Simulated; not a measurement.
# C2N2Br2H10, r2SCAN: a self-consistent calculation at fixed positions

Program: an electronic-structure code (development build), plane waves with its own PAW datasets. The cell is strained, with displaced atoms. It was generated, and needn't be a real material.

## Input

Lengths are in Å, energies in eV and positions fractional. Keys for the starting density, mixing and convergence are left out.

```yaml
crystal:
  lattice:
    - [0.004956, 4.715674, -0.013524]
    - [7.506453, -2.349952, -0.019942]
    - [0.954076, 0.014398, -4.657677]
  atoms:
    - { symbol: C, position: [0.484561, 0.942906, 0.658186] }
    - { symbol: C, position: [0.524072, 0.056865, 0.34813] }
    - { symbol: "N", position: [0.368139, 0.748706, 0.627241] }
    - { symbol: "N", position: [0.626312, 0.254054, 0.372509] }
    - { symbol: Br, position: [0.14139, 0.295478, 0.838905] }
    - { symbol: Br, position: [0.853345, 0.702478, 0.172358] }
    - { symbol: H, position: [0.649173, 0.962239, 0.748637] }
    - { symbol: H, position: [0.694201, 0.041316, 0.250488] }
    - { symbol: H, position: [0.361771, 0.043939, 0.260423] }
    - { symbol: H, position: [0.310751, 0.957419, 0.746199] }
    - { symbol: H, position: [0.331686, 0.677181, 0.832145] }
    - { symbol: H, position: [0.653171, 0.326688, 0.161613] }
    - { symbol: H, position: [0.529587, 0.712866, 0.530806] }
    - { symbol: H, position: [0.828853, 0.292442, 0.466324] }
    - { symbol: H, position: [0.488205, 0.285509, 0.46549] }
    - { symbol: H, position: [0.171234, 0.716642, 0.513854] }
kpoints:
  mp_grid: { grid: [4, 3, 4], shift: [0.5, 0.0, 0.0] }
magnetization:
  spin_polarized: false
scf:
  occupations: { method: fermi_dirac }
  lower_state_search: "off"
hamiltonian:
  pseudopotentials: { kind: paw }
  xc: r2scan
basis:
  ecutwfc: 500
```

## Result

- Free energy: -7020.6395 eV per cell, -438.7900 eV per atom (its zero depends on the PAW datasets)
- Energy extrapolated to zero smearing: -7020.6395 eV per cell
- Valence electrons: 42
- k-points at the start of the run: 24
- Spin: not polarised

Electrons near each atom are the smooth valence density's integral over a sphere (radii in Å: C 1.06, N 1.02, Br 1.40, H 0.66). The spheres may overlap, only waves up to 11 Å⁻¹ are summed, and the values aren't ionic charges.

| Atom | Electrons |
|---|---|
| C 1 | 5.05 |
| C 2 | 5.03 |
| N 3 | 5.65 |
| N 4 | 5.75 |
| Br 5 | 6.12 |
| Br 6 | 6.13 |
| H 7 | 1.21 |
| H 8 | 1.05 |
| H 9 | 1.24 |
| H 10 | 1.07 |
| H 11 | 0.96 |
| H 12 | 0.90 |
| H 13 | 0.95 |
| H 14 | 0.90 |
| H 15 | 1.20 |
| H 16 | 0.86 |

Long-wave Fourier components of the smooth valence density, as its integral over the cell times exp(-iG·r), in electrons:

| h k l | d, Å | Re | Im |
|---|---|---|---|
| 0 1 0 | 7.351 | 4.97 | -0.04 |
| 0 0 1 | 4.654 | -6.60 | -0.19 |
| 1 0 0 | 4.491 | -8.98 | 0.24 |
| 1 -1 0 | 4.489 | -9.62 | -0.01 |
| 0 1 1 | 4.354 | -6.38 | -0.05 |
| 0 2 0 | 3.675 | -10.5 | 0.08 |
| 0 1 -1 | 3.613 | -0.93 | -0.46 |
| 1 1 0 | 3.400 | -5.04 | 0.10 |
| 1 -2 0 | 3.396 | -5.11 | 0.31 |
| 1 0 1 | 3.347 | 19.3 | -0.14 |
| 1 -1 -1 | 3.327 | 19.7 | 0.53 |
| 0 2 1 | 3.222 | -4.32 | 0.21 |
| 1 -1 1 | 3.143 | -1.72 | 0.08 |
| 1 0 -1 | 3.128 | -1.20 | -0.20 |

This state isn't known to be the ground state.
